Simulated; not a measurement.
# Pb2I2F2, a composed functional: a self-consistent calculation at fixed positions

Program: an electronic-structure code (development build), plane waves with its own PAW datasets. The cell is strained, with displaced atoms. It was generated, and needn't be a real material.

## Input

Lengths are in Å, energies in eV and positions fractional. Keys for the starting density, mixing and convergence are left out.

```yaml
crystal:
  lattice:
    - [4.258561, -0.003941, -0.020378]
    - [-0.003941, 4.287053, 0.013651]
    - [-0.04232, 0.02835, 8.803876]
  atoms:
    - { symbol: Pb, position: [0.214784, 0.242003, 0.155275] }
    - { symbol: Pb, position: [0.779474, 0.71177, 0.842512] }
    - { symbol: I, position: [0.21268, 0.273883, 0.666866] }
    - { symbol: I, position: [0.790153, 0.790174, 0.347503] }
    - { symbol: F, position: [0.747221, 0.233745, 0.004609] }
    - { symbol: F, position: [0.288011, 0.780917, 0.991096] }
kpoints:
  mp_grid: { grid: [4, 4, 2], shift: [0.5, 0.0, 0.5] }
magnetization:
  spin_polarized: false
scf:
  occupations: { method: gaussian, width: 0.0211 }
  lower_state_search: "off"
hamiltonian:
  pseudopotentials: { kind: paw }
  xc: { exchange: r2scan, correlation: pbesol }
total_charge: -2
basis:
  ecutwfc: 500
```

## Result

- Free energy: -40554.0904 eV per cell, -6759.0151 eV per atom (its zero depends on the PAW datasets)
- Energy extrapolated to zero smearing: -40554.0904 eV per cell
- Valence electrons: 78
- k-points at the start of the run: 16
- Spin: not polarised

Electrons near each atom are the smooth valence density's integral over a sphere (radii in Å: Pb 1.40, I 1.40, F 0.96). The spheres may overlap, only waves up to 11 Å⁻¹ are summed, and the values aren't ionic charges.

| Atom | Electrons |
|---|---|
| Pb 1 | 11.98 |
| Pb 2 | 12.00 |
| I 3 | 15.27 |
| I 4 | 15.26 |
| F 5 | 6.76 |
| F 6 | 6.75 |

Long-wave Fourier components of the smooth valence density, as its integral over the cell times exp(-iG·r), in electrons:

| h k l | d, Å | Re | Im |
|---|---|---|---|
| 0 0 1 | 8.803 | 10.8 | 1.06 |
| 0 0 2 | 4.402 | -6.19 | 1.21 |
| 0 1 0 | 4.287 | 1.27 | -0.53 |
| 1 0 0 | 4.258 | 8.58 | 0.20 |
| 0 1 1 | 3.864 | 4.39 | -7.31 |
| 1 0 -1 | 3.848 | -7.94 | -0.41 |
| 0 1 -1 | 3.845 | -4.43 | 5.13 |
| 1 0 1 | 3.819 | 2.70 | -1.13 |
| 0 1 2 | 3.081 | -31.0 | 3.40 |
| 1 0 -2 | 3.075 | 26.4 | 1.67 |
| 0 1 -2 | 3.061 | 35.0 | -0.33 |
| 1 0 2 | 3.046 | -35.3 | 1.60 |
| 1 -1 0 | 3.024 | 23.0 | 2.75 |
| 1 1 0 | 3.018 | -23.5 | 0.04 |

This state isn't known to be the ground state.
